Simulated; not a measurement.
# Cu2Te2Cr2, PBE0: a self-consistent calculation at fixed positions

Program: an electronic-structure code (development build), plane waves with its own PAW datasets. The cell is a known structure type with other elements put in, at an estimated volume. It was generated, and needn't be a real material.

## Input

Lengths are in Å, energies in eV and positions fractional. Keys for the starting density, mixing and convergence are left out.

```yaml
crystal:
  lattice:
    - [5.260046, 0.0, 0.0]
    - [0.0, 5.068232, 0.0]
    - [0.0, 0.0, 8.871612]
  atoms:
    - { symbol: Cu, position: [0.0, 0.0, 0.5498], spin: 1.0 }
    - { symbol: Cu, position: [0.5, 0.5, 0.4502], spin: -1.0 }
    - { symbol: Te, position: [0.0, 0.0, 0.0127], spin: 0.0 }
    - { symbol: Te, position: [0.5, 0.5, 0.9873], spin: 0.0 }
    - { symbol: Cr, position: [0.0, 0.5, 0.2725], spin: 3.0 }
    - { symbol: Cr, position: [0.5, 0.0, 0.7275], spin: -3.0 }
kpoints:
  mp_grid: { grid: [4, 4, 2], shift: [0, 0, 0] }
magnetization:
  spin_polarized: true
scf:
  occupations: { method: fermi_dirac, width: 0.0447 }
hamiltonian:
  pseudopotentials: { kind: paw }
  xc: pbe0
basis:
  ecutwfc: 420
```

## Result

- Free energy: -33962.5765 eV per cell, -5660.4294 eV per atom (its zero depends on the PAW datasets)
- Energy extrapolated to zero smearing: -33962.5761 eV per cell
- Valence electrons: 98
- k-points at the start of the run: 18
- Spin: collinear
- Total spin moment of the cell: about -0.2 μB

Electrons near each atom are the smooth valence density's integral over a sphere (radii in Å: Cu 1.40, Te 1.40, Cr 1.40). The spheres may overlap, only waves up to 11 Å⁻¹ are summed, and the values aren't ionic charges. The spin moments are the program's own, from other spheres that don't overlap.

| Atom | Electrons | Spin moment, μB |
|---|---|---|
| Cu 1 | 17.94 | -0.03 |
| Cu 2 | 17.94 | 0.03 |
| Te 3 | 13.84 | -0.14 |
| Te 4 | 13.84 | 0.00 |
| Cr 5 | 12.65 | 4.42 |
| Cr 6 | 12.65 | -4.42 |

Long-wave Fourier components of the smooth valence density, as its integral over the cell times exp(-iG·r), in electrons:

| h k l | d, Å | Re | Im |
|---|---|---|---|
| 0 0 1 | 8.872 | -8.90 | 0.00 |
| 1 0 1 | 4.524 | 0.00 | -14.2 |
| 1 0 -1 | 4.524 | 0.00 | 14.2 |
| 0 0 2 | 4.436 | 29.2 | 0.00 |
| 0 1 1 | 4.401 | 0.00 | 30.6 |
| 0 1 -1 | 4.401 | 0.00 | -30.6 |
| 1 1 0 | 3.650 | 32.2 | 0.00 |
| 1 -1 0 | 3.650 | 32.2 | 0.00 |
| 1 0 2 | 3.391 | 0.00 | -15.6 |
| 1 0 -2 | 3.391 | 0.00 | 15.6 |
| 1 1 1 | 3.375 | -5.78 | 0.00 |
| 1 1 -1 | 3.375 | -5.78 | 0.00 |
| 1 -1 1 | 3.375 | -5.78 | 0.00 |
| 1 -1 -1 | 3.375 | -5.78 | 0.00 |

This state isn't known to be the ground state.
